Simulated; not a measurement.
# Ba2Zn2SO2, r2SCAN: a self-consistent calculation at fixed positions

Program: an electronic-structure code (development build), plane waves with its own PAW datasets. The cell is a crystal's, with a point defect. It was generated, and needn't be a real material.

## Input

Lengths are in Å, energies in eV and positions fractional. Keys for the starting density, mixing and convergence are left out.

```yaml
crystal:
  lattice:
    - [4.111144, 0.019804, -0.019245]
    - [2.023446, -6.326948, 0.183656]
    - [0.029716, 0.183969, -6.244235]
  atoms:
    - { symbol: Ba, position: [0.359318, 0.229559, 0.766355] }
    - { symbol: Ba, position: [0.638391, 0.78462, 0.221208] }
    - { symbol: Zn, position: [0.115706, 0.813082, 0.716186] }
    - { symbol: Zn, position: [0.951498, 0.203969, 0.235892] }
    - { symbol: S, position: [0.287767, 0.394682, 0.277874] }
    - { symbol: O, position: [0.975171, 0.031191, 0.989674] }
    - { symbol: O, position: [0.940255, 0.041322, 0.488959] }
kpoints:
  mp_grid: { grid: [5, 3, 3], shift: [0.5, 0.0, 0.0] }
magnetization:
  spin_polarized: false
scf:
  occupations: { method: fermi_dirac }
  lower_state_search: "off"
hamiltonian:
  pseudopotentials: { kind: paw }
  xc: r2scan
total_charge: 2
basis:
  ecutwfc: 500
```

## Result

- Free energy: -20643.8883 eV per cell, -2949.1269 eV per atom (its zero depends on the PAW datasets)
- Energy extrapolated to zero smearing: -20643.8754 eV per cell
- Valence electrons: 60
- k-points at the start of the run: 23
- Spin: not polarised

Electrons near each atom are the smooth valence density's integral over a sphere (radii in Å: Ba 1.40, Zn 1.40, S 1.32, O 0.95). The spheres may overlap, only waves up to 11 Å⁻¹ are summed, and the values aren't ionic charges.

| Atom | Electrons |
|---|---|
| Ba 1 | 7.26 |
| Ba 2 | 7.25 |
| Zn 3 | 10.83 |
| Zn 4 | 11.78 |
| S 5 | 5.28 |
| O 6 | 5.59 |
| O 7 | 5.54 |

Long-wave Fourier components of the smooth valence density, as its integral over the cell times exp(-iG·r), in electrons:

| h k l | d, Å | Re | Im |
|---|---|---|---|
| 0 1 0 | 6.328 | 17.1 | -6.42 |
| 0 0 1 | 6.236 | -0.16 | -5.32 |
| 0 1 -1 | 4.581 | 9.88 | -5.41 |
| 0 1 1 | 4.314 | -9.16 | 2.21 |
| 1 0 0 | 3.921 | 18.7 | -4.60 |
| 1 1 0 | 3.899 | 13.8 | 0.54 |
| 1 0 1 | 3.360 | 10.7 | 0.00 |
| 1 1 -1 | 3.321 | 10.2 | -7.09 |
| 1 1 1 | 3.291 | -14.1 | 1.46 |
| 1 0 -1 | 3.279 | -12.5 | 2.38 |
| 0 2 0 | 3.164 | -11.1 | 0.78 |
| 0 0 2 | 3.118 | -16.5 | -3.44 |
| 1 -1 0 | 2.958 | 11.4 | 6.47 |
| 1 2 0 | 2.930 | 7.55 | -1.06 |

This state isn't known to be the ground state.
